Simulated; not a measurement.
# SbSi3Ta4Ir4, a composed functional: a self-consistent calculation at fixed positions

Program: an electronic-structure code (development build), plane waves with its own PAW datasets. The cell is a crystal's, with a point defect. It was generated, and needn't be a real material.

## Input

Lengths are in Å, energies in eV and positions fractional. Keys for the starting density, mixing and convergence are left out.

```yaml
crystal:
  lattice:
    - [6.518035, -0.094256, 0.072404]
    - [-0.055937, 3.779845, 0.003352]
    - [0.082465, 0.006433, 7.259493]
  atoms:
    - { symbol: Sb, position: [0.738775, 0.205382, 0.365208] }
    - { symbol: Si, position: [0.763514, 0.76013, 0.864925] }
    - { symbol: Si, position: [0.234569, 0.227237, 0.133056] }
    - { symbol: Si, position: [0.260761, 0.751629, 0.624431] }
    - { symbol: Ta, position: [0.964603, 0.251349, 0.67123] }
    - { symbol: Ta, position: [0.516556, 0.751089, 0.174712] }
    - { symbol: Ta, position: [0.465729, 0.258261, 0.811386] }
    - { symbol: Ta, position: [0.043174, 0.747209, 0.336408] }
    - { symbol: Ir, position: [0.359414, 0.253819, 0.434265] }
    - { symbol: Ir, position: [0.13286, 0.723718, 0.935335] }
    - { symbol: Ir, position: [0.84763, 0.244139, 0.052832] }
    - { symbol: Ir, position: [0.648678, 0.765474, 0.557179] }
kpoints:
  mp_grid: { grid: [3, 5, 3], shift: [0.5, 0.5, 0.0] }
magnetization:
  spin_polarized: false
scf:
  occupations: { method: fermi_dirac }
  lower_state_search: "off"
hamiltonian:
  pseudopotentials: { kind: paw }
  xc: { exchange: { b88: 0.55, slater: 0.45 }, correlation: pbe }
basis:
  ecutwfc: 420
```

## Result

- Free energy: -94649.1260 eV per cell, -7887.4272 eV per atom (its zero depends on the PAW datasets)
- Energy extrapolated to zero smearing: -94649.0403 eV per cell
- Valence electrons: 147
- k-points at the start of the run: 23
- Spin: not polarised

Electrons near each atom are the smooth valence density's integral over a sphere (radii in Å: Sb 1.40, Si 1.40, Ta 1.40, Ir 1.40). The spheres may overlap, only waves up to 11 Å⁻¹ are summed, and the values aren't ionic charges.

| Atom | Electrons |
|---|---|
| Sb 1 | 14.36 |
| Si 2 | 4.27 |
| Si 3 | 4.16 |
| Si 4 | 4.25 |
| Ta 5 | 11.30 |
| Ta 6 | 11.30 |
| Ta 7 | 11.17 |
| Ta 8 | 11.36 |
| Ir 9 | 16.51 |
| Ir 10 | 16.31 |
| Ir 11 | 16.46 |
| Ir 12 | 16.67 |

Long-wave Fourier components of the smooth valence density, as its integral over the cell times exp(-iG·r), in electrons:

| h k l | d, Å | Re | Im |
|---|---|---|---|
| 0 0 1 | 7.258 | -8.50 | -6.77 |
| 1 0 0 | 6.515 | -0.64 | 9.89 |
| 1 0 1 | 4.903 | 20.2 | -3.12 |
| 1 0 -1 | 4.795 | 9.77 | -7.75 |
| 0 1 0 | 3.779 | 2.09 | -8.37 |
| 0 0 2 | 3.629 | 14.0 | 10.1 |
| 0 1 1 | 3.355 | -3.70 | 1.96 |
| 0 1 -1 | 3.349 | -3.64 | 7.58 |
| 1 -1 0 | 3.311 | -10.3 | 3.66 |
| 2 0 0 | 3.257 | 2.81 | -0.61 |
| 1 1 0 | 3.228 | 7.24 | 6.98 |
| 1 0 2 | 3.201 | 16.8 | 3.02 |
| 1 0 -2 | 3.140 | -11.5 | 0.64 |
| 1 -1 1 | 3.023 | -17.6 | 5.44 |

This state isn't known to be the ground state.
